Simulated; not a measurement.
# NiF6Pt, PBE: a self-consistent calculation at fixed positions

Program: an electronic-structure code (development build), plane waves with its own PAW datasets. The cell is a slab in vacuum. It was generated, and needn't be a real material.

## Input

Lengths are in Å, energies in eV and positions fractional. Keys for the starting density, mixing and convergence are left out.

```yaml
crystal:
  lattice:
    - [4.802043, 0.0, 0.0]
    - [-2.402035, -4.162814, 0.0]
    - [0.0, 0.0, 12.149551]
  atoms:
    - { symbol: Ni, position: [0.621826, 0.361085, 0.12387] }
    - { symbol: F, position: [0.358559, 0.037021, 0.240703] }
    - { symbol: F, position: [0.5416, 0.619253, 0.247793] }
    - { symbol: F, position: [0.906152, 0.405711, 0.213459] }
    - { symbol: F, position: [0.914502, 0.693233, 0.055583] }
    - { symbol: F, position: [0.679205, 0.108493, 0.048614] }
    - { symbol: F, position: [0.287745, 0.338316, 0.039437] }
    - { symbol: Pt, position: [0.295659, 0.703793, 0.304831] }
kpoints:
  mp_grid: { grid: [4, 4, 1], shift: [0.0, 0.5, 0.0] }
magnetization:
  spin_polarized: false
scf:
  occupations: { method: fermi_dirac }
  lower_state_search: "off"
hamiltonian:
  pseudopotentials: { kind: paw }
  xc: pbe
basis:
  ecutwfc: 420
```

## Result

- Free energy: -23197.4247 eV per cell, -2899.6781 eV per atom (its zero depends on the PAW datasets)
- Energy extrapolated to zero smearing: -23197.3733 eV per cell
- Valence electrons: 78
- k-points at the start of the run: 8
- Spin: not polarised

Electrons near each atom are the smooth valence density's integral over a sphere (radii in Å: Ni 1.38, F 0.96, Pt 1.40). The spheres may overlap, only waves up to 11 Å⁻¹ are summed, and the values aren't ionic charges.

| Atom | Electrons |
|---|---|
| Ni 1 | 19.79 |
| F 2 | 6.96 |
| F 3 | 7.10 |
| F 4 | 6.84 |
| F 5 | 6.63 |
| F 6 | 6.68 |
| F 7 | 6.58 |
| Pt 8 | 18.75 |

Long-wave Fourier components of the smooth valence density, as its integral over the cell times exp(-iG·r), in electrons:

| h k l | d, Å | Re | Im |
|---|---|---|---|
| 0 0 1 | 12.150 | 28.7 | -55.0 |
| 0 0 2 | 6.075 | -14.2 | -21.6 |
| 0 1 0 | 4.163 | -17.7 | -2.69 |
| 1 -1 0 | 4.160 | -14.4 | -11.6 |
| 1 0 0 | 4.159 | -18.1 | 0.57 |
| 0 0 3 | 4.050 | 7.12 | -1.56 |
| 0 1 1 | 3.938 | -4.31 | -2.74 |
| 0 1 -1 | 3.938 | -9.74 | -30.1 |
| 1 -1 1 | 3.936 | -3.88 | -0.32 |
| 1 -1 -1 | 3.936 | 9.98 | -28.6 |
| 1 0 1 | 3.935 | -7.35 | 29.3 |
| 1 0 -1 | 3.935 | -1.30 | -0.66 |
| 0 1 2 | 3.434 | -15.6 | -3.05 |
| 0 1 -2 | 3.434 | 25.4 | -20.4 |

This state isn't known to be the ground state.
